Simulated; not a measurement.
# Y3Ga3Mg3, a composed functional: a self-consistent calculation at fixed positions

Program: an electronic-structure code (development build), plane waves with its own PAW datasets. The cell is disordered. It was generated, and needn't be a real material.

## Input

Lengths are in Å, energies in eV and positions fractional. Keys for the starting density, mixing and convergence are left out.

```yaml
crystal:
  lattice:
    - [5.737716, -0.361107, -0.745409]
    - [-0.38829, 7.245085, 0.154674]
    - [-1.326458, 0.192288, 5.422281]
  atoms:
    - { symbol: "Y", position: [0.618725, 0.080616, 0.081588] }
    - { symbol: "Y", position: [0.218797, 0.072291, 0.386325] }
    - { symbol: "Y", position: [0.584083, 0.646447, 0.895238] }
    - { symbol: Ga, position: [0.999971, 0.428037, 0.004153] }
    - { symbol: Ga, position: [0.246266, 0.310178, 0.786382] }
    - { symbol: Ga, position: [0.226822, 0.760567, 0.092878] }
    - { symbol: Mg, position: [0.094854, 0.571152, 0.446736] }
    - { symbol: Mg, position: [0.699894, 0.328938, 0.540984] }
    - { symbol: Mg, position: [0.698497, 0.741054, 0.433885] }
kpoints:
  mp_grid: { grid: [4, 3, 4], shift: [0.5, 0.0, 0.5] }
magnetization:
  spin_polarized: false
scf:
  occupations: { method: fermi_dirac }
  lower_state_search: "off"
hamiltonian:
  pseudopotentials: { kind: paw }
  xc:
    exchange: { pbe: { weight: 1.0, kappa: 1.182, mu: 0.1463 } }
    correlation: lda
basis:
  ecutwfc: 420
```

## Result

- Free energy: -28679.1667 eV per cell, -3186.5741 eV per atom (its zero depends on the PAW datasets)
- Energy extrapolated to zero smearing: -28679.0504 eV per cell
- Valence electrons: 102
- k-points at the start of the run: 24
- Spin: not polarised

Electrons near each atom are the smooth valence density's integral over a sphere (radii in Å: Y 1.40, Ga 1.40, Mg 1.40). The spheres may overlap, only waves up to 11 Å⁻¹ are summed, and the values aren't ionic charges.

| Atom | Electrons |
|---|---|
| Y 1 | 8.95 |
| Y 2 | 8.90 |
| Y 3 | 8.98 |
| Ga 4 | 12.22 |
| Ga 5 | 12.23 |
| Ga 6 | 12.12 |
| Mg 7 | 9.15 |
| Mg 8 | 8.99 |
| Mg 9 | 9.09 |

Long-wave Fourier components of the smooth valence density, as its integral over the cell times exp(-iG·r), in electrons:

| h k l | d, Å | Re | Im |
|---|---|---|---|
| 0 1 0 | 7.204 | -16.8 | -0.57 |
| 1 0 0 | 5.377 | 3.31 | -9.42 |
| 0 0 1 | 5.205 | 6.43 | -4.01 |
| 1 0 -1 | 4.664 | -0.20 | -3.76 |
| 1 -1 0 | 4.532 | -12.1 | 2.74 |
| 0 1 1 | 4.274 | 12.8 | -10.4 |
| 0 1 -1 | 4.166 | -16.1 | 14.3 |
| 1 -1 -1 | 4.131 | -7.21 | -4.08 |
| 1 1 0 | 4.115 | -15.7 | -4.74 |
| 1 1 -1 | 3.730 | -0.99 | 5.49 |
| 0 2 0 | 3.602 | -12.4 | -0.82 |
| 1 0 1 | 3.210 | 1.33 | -13.5 |
| 1 -2 0 | 3.142 | 10.3 | -7.80 |
| 1 -2 -1 | 3.018 | -18.7 | 11.7 |

This state isn't known to be the ground state.
